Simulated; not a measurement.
# Ge2Ru2Ca, a composed functional: a self-consistent calculation at fixed positions

Program: an electronic-structure code (development build), plane waves with its own PAW datasets. The cell is a known structure type with other elements put in, then strained and with its atoms displaced. It was generated, and needn't be a real material.

## Input

Lengths are in Å, energies in eV and positions fractional. Keys for the starting density, mixing and convergence are left out.

```yaml
crystal:
  lattice:
    - [0.143201, 4.090676, -0.055478]
    - [4.05244, 0.143201, 0.055692]
    - [2.032876, 2.181634, -4.721866]
  atoms:
    - { symbol: Ge, position: [0.40183, 0.383322, 0.231735] }
    - { symbol: Ge, position: [0.585898, 0.599637, 0.77114] }
    - { symbol: Ru, position: [0.755662, 0.255866, 0.493906] }
    - { symbol: Ru, position: [0.251412, 0.750105, 0.491789] }
    - { symbol: Ca, position: [0.980212, 0.968671, 0.017806] }
kpoints:
  mp_grid: { grid: [5, 5, 4], shift: [0.5, 0.0, 0.5] }
magnetization:
  spin_polarized: false
scf:
  occupations: { method: fermi_dirac }
  lower_state_search: "off"
hamiltonian:
  pseudopotentials: { kind: paw }
  xc: { exchange: r2scan, correlation: pbe }
basis:
  ecutwfc: 500
```

## Result

- Free energy: -22207.9797 eV per cell, -4441.5959 eV per atom (its zero depends on the PAW datasets)
- Energy extrapolated to zero smearing: -22207.9365 eV per cell
- Valence electrons: 70
- k-points at the start of the run: 50
- Spin: not polarised

Electrons near each atom are the smooth valence density's integral over a sphere (radii in Å: Ge 1.40, Ru 1.40, Ca 1.40). The spheres may overlap, only waves up to 11 Å⁻¹ are summed, and the values aren't ionic charges.

| Atom | Electrons |
|---|---|
| Ge 1 | 13.96 |
| Ge 2 | 13.82 |
| Ru 3 | 15.50 |
| Ru 4 | 15.51 |
| Ca 5 | 8.64 |

Long-wave Fourier components of the smooth valence density, as its integral over the cell times exp(-iG·r), in electrons:

| h k l | d, Å | Re | Im |
|---|---|---|---|
| 0 0 1 | 4.719 | -15.5 | -2.06 |
| 1 0 1 | 3.786 | -7.85 | -0.34 |
| 0 1 0 | 3.756 | -10.8 | 0.42 |
| 1 0 0 | 3.708 | -11.3 | 0.12 |
| 0 1 1 | 3.679 | -8.36 | -0.11 |
| 1 1 1 | 2.980 | 5.12 | 2.68 |
| 1 -1 0 | 2.776 | 5.68 | -0.60 |
| 1 0 2 | 2.527 | 17.0 | -0.20 |
| 1 1 0 | 2.520 | 26.0 | 1.32 |
| 1 1 2 | 2.519 | 19.7 | 1.17 |
| 0 1 -1 | 2.519 | 13.9 | 1.99 |
| 1 0 -1 | 2.458 | 11.9 | 1.43 |
| 0 1 2 | 2.449 | 14.3 | 0.21 |
| 1 -1 1 | 2.435 | 20.3 | -0.20 |

This state isn't known to be the ground state.
